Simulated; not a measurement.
# Te6Ta3, PBE: a self-consistent calculation at fixed positions

Program: an electronic-structure code (development build), plane waves with its own PAW datasets. The cell is disordered. It was generated, and needn't be a real material.

## Input

Lengths are in Å, energies in eV and positions fractional. Keys for the starting density, mixing and convergence are left out.

```yaml
crystal:
  lattice:
    - [6.036, 0.160001, -0.563619]
    - [0.022785, 6.320565, -0.222833]
    - [-0.395624, 1.227489, 7.127139]
  atoms:
    - { symbol: Te, position: [0.226726, 0.110304, 0.687505] }
    - { symbol: Te, position: [0.35691, 0.563459, 0.887183] }
    - { symbol: Te, position: [0.353198, 0.295274, 0.312706] }
    - { symbol: Te, position: [0.182345, 0.670392, 0.475418] }
    - { symbol: Te, position: [0.844111, 0.338112, 0.421394] }
    - { symbol: Te, position: [0.883327, 0.428902, 0.831441] }
    - { symbol: Ta, position: [0.584338, 0.782015, 0.236495] }
    - { symbol: Ta, position: [0.052043, 0.981781, 0.083983] }
    - { symbol: Ta, position: [0.718879, 0.916258, 0.677676] }
kpoints:
  mp_grid: { grid: [3, 3, 3], shift: [0.5, 0.5, 0.0] }
magnetization:
  spin_polarized: false
scf:
  occupations: { method: fermi_dirac }
  lower_state_search: "off"
hamiltonian:
  pseudopotentials: { kind: paw }
  xc: pbe
basis:
  ecutwfc: 420
```

## Result

- Free energy: -71666.8237 eV per cell, -7962.9804 eV per atom (its zero depends on the PAW datasets)
- Energy extrapolated to zero smearing: -71666.6607 eV per cell
- Valence electrons: 135
- k-points at the start of the run: 14
- Spin: not polarised

Electrons near each atom are the smooth valence density's integral over a sphere (radii in Å: Te 1.40, Ta 1.40). The spheres may overlap, only waves up to 11 Å⁻¹ are summed, and the values aren't ionic charges.

| Atom | Electrons |
|---|---|
| Te 1 | 14.05 |
| Te 2 | 13.97 |
| Te 3 | 14.02 |
| Te 4 | 14.01 |
| Te 5 | 14.02 |
| Te 6 | 13.99 |
| Ta 7 | 10.64 |
| Ta 8 | 10.66 |
| Ta 9 | 10.64 |

Long-wave Fourier components of the smooth valence density, as the integral over the cell of the density times exp(-iG·r), in electrons:

| h k l | d, Å | Re | Im |
|---|---|---|---|
| 0 0 1 | 7.099 | -14.0 | 6.03 |
| 0 1 0 | 6.258 | -10.1 | -5.06 |
| 1 0 0 | 5.995 | 7.45 | -14.6 |
| 0 1 1 | 5.061 | -0.04 | 6.55 |
| 1 0 -1 | 4.954 | -1.87 | -8.72 |
| 1 1 0 | 4.449 | 1.58 | -9.25 |
| 0 1 -1 | 4.397 | -0.25 | 7.08 |
| 1 0 1 | 4.280 | -3.02 | 10.2 |
| 1 -1 0 | 4.218 | 1.76 | 10.1 |
| 1 -1 -1 | 3.991 | 18.3 | 10.5 |
| 1 1 -1 | 3.786 | 1.42 | -2.03 |
| 1 1 1 | 3.754 | 14.9 | -8.32 |
| 0 0 2 | 3.549 | -11.3 | 17.9 |
| 1 -1 1 | 3.346 | 13.0 | -1.76 |

This state isn't known to be the ground state.
